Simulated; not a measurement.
# In2Cs4Ag2, r2SCAN: a self-consistent calculation at fixed positions

Program: an electronic-structure code (development build), plane waves with its own PAW datasets. The cell is a known structure type with other elements put in, at an estimated volume. It was generated, and needn't be a real material.

## Input

Lengths are in Å, energies in eV and positions fractional. Keys for the starting density, mixing and convergence are left out.

```yaml
crystal:
  lattice:
    - [0.0, 7.061673, 0.0]
    - [7.061673, 0.0, 0.0]
    - [3.530836, 3.530836, -6.897175]
  atoms:
    - { symbol: In, position: [0.5, 0.5, 0.0] }
    - { symbol: In, position: [0.25, 0.75, 0.5] }
    - { symbol: Cs, position: [0.375, 0.3868, 0.75] }
    - { symbol: Cs, position: [0.6132, 0.125, 0.25] }
    - { symbol: Cs, position: [0.875, 0.8632, 0.75] }
    - { symbol: Cs, position: [0.1368, 0.625, 0.25] }
    - { symbol: Ag, position: [0.0, 0.0, 0.0] }
    - { symbol: Ag, position: [0.75, 0.25, 0.5] }
kpoints:
  mp_grid: { grid: [3, 3, 3], shift: [0.0, 0.0, 0.5] }
magnetization:
  spin_polarized: false
scf:
  occupations: { method: cold, width: 0.0905 }
  lower_state_search: "off"
hamiltonian:
  pseudopotentials: { kind: paw }
  xc: r2scan
basis:
  ecutwfc: 500
```

## Result

- Free energy: -49165.4820 eV per cell, -6145.6852 eV per atom (its zero depends on the PAW datasets)
- Energy extrapolated to zero smearing: -49165.4758 eV per cell
- Valence electrons: 100
- k-points at the start of the run: 6
- Spin: not polarised

Electrons near each atom are the smooth valence density's integral over a sphere (radii in Å: In 1.40, Cs 1.40, Ag 1.40). The spheres may overlap, only waves up to 11 Å⁻¹ are summed, and the values aren't ionic charges.

| Atom | Electrons |
|---|---|
| In 1 | 11.54 |
| In 2 | 11.54 |
| Cs 3 | 6.76 |
| Cs 4 | 6.76 |
| Cs 5 | 6.76 |
| Cs 6 | 6.76 |
| Ag 7 | 18.10 |
| Ag 8 | 18.10 |

Long-wave Fourier components of the smooth valence density, as its integral over the cell times exp(-iG·r), in electrons:

| h k l | d, Å | Re | Im |
|---|---|---|---|
| 0 1 0 | 6.286 | 5.31 | -5.31 |
| 0 1 1 | 6.286 | 5.31 | 5.31 |
| 1 0 0 | 6.286 | 5.31 | 5.31 |
| 1 0 1 | 6.286 | 5.31 | -5.31 |
| 1 1 0 | 4.045 | 49.1 | 18.5 |
| 1 1 2 | 4.045 | 49.1 | -18.5 |
| 1 -1 1 | 4.045 | 49.1 | 18.5 |
| 1 -1 -1 | 4.045 | 49.1 | -18.5 |
| 0 1 2 | 3.853 | 6.12 | -6.12 |
| 0 1 -1 | 3.853 | 6.12 | 6.12 |
| 1 0 2 | 3.853 | 6.12 | 6.12 |
| 1 0 -1 | 3.853 | 6.12 | -6.12 |
| 0 2 1 | 3.531 | 29.5 | 0.00 |
| 2 0 1 | 3.531 | 29.5 | 0.00 |

This state isn't known to be the ground state.
